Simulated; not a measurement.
# Ni6Se8, a composed functional: a self-consistent calculation at fixed positions

Program: an electronic-structure code (development build), plane waves with its own PAW datasets. The cell is a known structure type with other elements put in, then strained and with its atoms displaced. It was generated, and needn't be a real material.

## Input

Lengths are in Å, energies in eV and positions fractional. Keys for the starting density, mixing and convergence are left out.

```yaml
crystal:
  lattice:
    - [0.155874, 5.240095, 4.923439]
    - [5.294255, 0.05706, 5.022252]
    - [5.269376, 5.31403, 0.081939]
  atoms:
    - { symbol: Ni, position: [0.990074, 0.99318, 0.00984] }
    - { symbol: Ni, position: [0.253987, 0.251968, 0.246327] }
    - { symbol: Ni, position: [0.633305, 0.614445, 0.625217] }
    - { symbol: Ni, position: [0.119632, 0.623566, 0.634975] }
    - { symbol: Ni, position: [0.617753, 0.63755, 0.114847] }
    - { symbol: Ni, position: [0.624075, 0.116552, 0.631128] }
    - { symbol: Se, position: [0.863587, 0.861149, 0.863159] }
    - { symbol: Se, position: [0.843665, 0.389889, 0.375451] }
    - { symbol: Se, position: [0.86318, 0.870534, 0.408807] }
    - { symbol: Se, position: [0.376573, 0.855332, 0.385469] }
    - { symbol: Se, position: [0.404218, 0.853715, 0.871975] }
    - { symbol: Se, position: [0.375615, 0.400585, 0.38927] }
    - { symbol: Se, position: [0.850857, 0.400091, 0.875526] }
    - { symbol: Se, position: [0.383813, 0.39478, 0.849944] }
kpoints:
  mp_grid: { grid: [3, 3, 3], shift: [0.0, 0.5, 0.5] }
magnetization:
  spin_polarized: false
scf:
  occupations: { method: cold, width: 0.021 }
  lower_state_search: "off"
hamiltonian:
  pseudopotentials: { kind: paw }
  xc:
    exchange: { pbe: { weight: 1.0, kappa: 0.959, mu: 0.26 } }
    correlation: pbe
basis:
  ecutwfc: 420
```

## Result

- Free energy: -79086.0103 eV per cell, -5649.0007 eV per atom (its zero depends on the PAW datasets)
- Energy extrapolated to zero smearing: -79086.0102 eV per cell
- Valence electrons: 236
- k-points at the start of the run: 14
- Spin: not polarised

Electrons near each atom are the smooth valence density's integral over a sphere (radii in Å: Ni 1.38, Se 1.40). The spheres may overlap, only waves up to 11 Å⁻¹ are summed, and the values aren't ionic charges.

| Atom | Electrons |
|---|---|
| Ni 1 | 17.55 |
| Ni 2 | 17.60 |
| Ni 3 | 17.75 |
| Ni 4 | 17.75 |
| Ni 5 | 17.83 |
| Ni 6 | 17.69 |
| Se 7 | 15.08 |
| Se 8 | 15.01 |
| Se 9 | 15.05 |
| Se 10 | 15.00 |
| Se 11 | 15.03 |
| Se 12 | 15.02 |
| Se 13 | 15.00 |
| Se 14 | 15.07 |

Long-wave Fourier components of the smooth valence density, as its integral over the cell times exp(-iG·r), in electrons:

| h k l | d, Å | Re | Im |
|---|---|---|---|
| 1 1 1 | 6.027 | -14.2 | -14.0 |
| 0 1 0 | 5.944 | -15.3 | 17.5 |
| 0 0 1 | 5.895 | -10.6 | 14.1 |
| 1 0 0 | 5.788 | -14.5 | 15.5 |
| 1 0 1 | 5.247 | -4.52 | 0.21 |
| 0 1 1 | 5.200 | -2.86 | -0.82 |
| 1 1 0 | 4.929 | 1.28 | 1.77 |
| 1 1 2 | 3.741 | 31.6 | 0.12 |
| 1 -1 0 | 3.648 | 30.8 | 1.85 |
| 1 2 1 | 3.643 | 31.1 | -2.66 |
| 0 1 -1 | 3.600 | 30.3 | 3.45 |
| 2 1 1 | 3.586 | 30.7 | 2.14 |
| 1 0 -1 | 3.515 | 29.9 | 2.53 |
| 1 2 2 | 3.175 | 37.0 | -32.7 |

This state isn't known to be the ground state.
